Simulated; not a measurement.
# Se2ErCs, r2SCAN: a self-consistent calculation at fixed positions

Program: an electronic-structure code (development build), plane waves with its own PAW datasets. The cell is a known structure type with other elements put in, then strained and with its atoms displaced. It was generated, and needn't be a real material.

## Input

Lengths are in Å, energies in eV and positions fractional. Keys for the starting density, mixing and convergence are left out.

```yaml
crystal:
  lattice:
    - [4.239133, -0.003274, -0.006572]
    - [-2.122402, 3.702923, 0.017746]
    - [-0.010542, -2.435933, 8.068544]
  atoms:
    - { symbol: Se, position: [0.23325, 0.416259, 0.705077] }
    - { symbol: Se, position: [0.775443, 0.599925, 0.320035] }
    - { symbol: Er, position: [0.528998, 0.007661, 0.481872] }
    - { symbol: Cs, position: [0.017205, 0.066363, 0.005322] }
kpoints:
  mp_grid: { grid: [5, 5, 3], shift: [0.0, 0.0, 0.0] }
magnetization:
  spin_polarized: false
scf:
  occupations: { method: gaussian, width: 0.0656 }
  lower_state_search: standard
hamiltonian:
  pseudopotentials: { kind: paw }
  xc: r2scan
basis:
  ecutwfc: 500
```

## Result

- Free energy: -28745.3743 eV per cell, -7186.3436 eV per atom (its zero depends on the PAW datasets)
- Energy extrapolated to zero smearing: -28745.3434 eV per cell
- Valence electrons: 63
- k-points at the start of the run: 38
- Spin: not polarised

Electrons near each atom are the smooth valence density's integral over a sphere (radii in Å: Se 1.40, Er 1.40, Cs 1.40). The spheres may overlap, only waves up to 11 Å⁻¹ are summed, and the values aren't ionic charges.

| Atom | Electrons |
|---|---|
| Se 1 | 15.05 |
| Se 2 | 15.22 |
| Er 3 | 19.90 |
| Cs 4 | 6.72 |

Long-wave Fourier components of the smooth valence density, as the integral over the cell of the density times exp(-iG·r), in electrons:

| h k l | d, Å | Re | Im |
|---|---|---|---|
| 0 0 1 | 8.078 | -23.4 | -1.67 |
| 0 0 2 | 4.039 | 2.01 | 6.54 |
| 0 1 -1 | 3.655 | -17.3 | 0.87 |
| 1 -1 0 | 3.643 | -1.39 | 3.65 |
| 1 0 0 | 3.635 | -8.46 | 2.43 |
| 0 1 0 | 3.547 | -0.71 | -1.34 |
| 1 0 -1 | 3.517 | -4.34 | -6.14 |
| 1 -1 1 | 3.516 | -4.32 | 2.05 |
| 1 -1 -1 | 3.155 | 33.2 | -0.91 |
| 0 1 -2 | 3.147 | 39.7 | -2.80 |
| 1 0 1 | 3.145 | 37.9 | -3.61 |
| 0 1 1 | 2.953 | 5.60 | -4.46 |
| 1 0 -2 | 2.927 | 1.62 | 7.16 |
| 1 -1 2 | 2.922 | -5.60 | -1.43 |

This state isn't known to be the ground state. Spin polarisation was switched off, and a magnetic state may lie much lower.
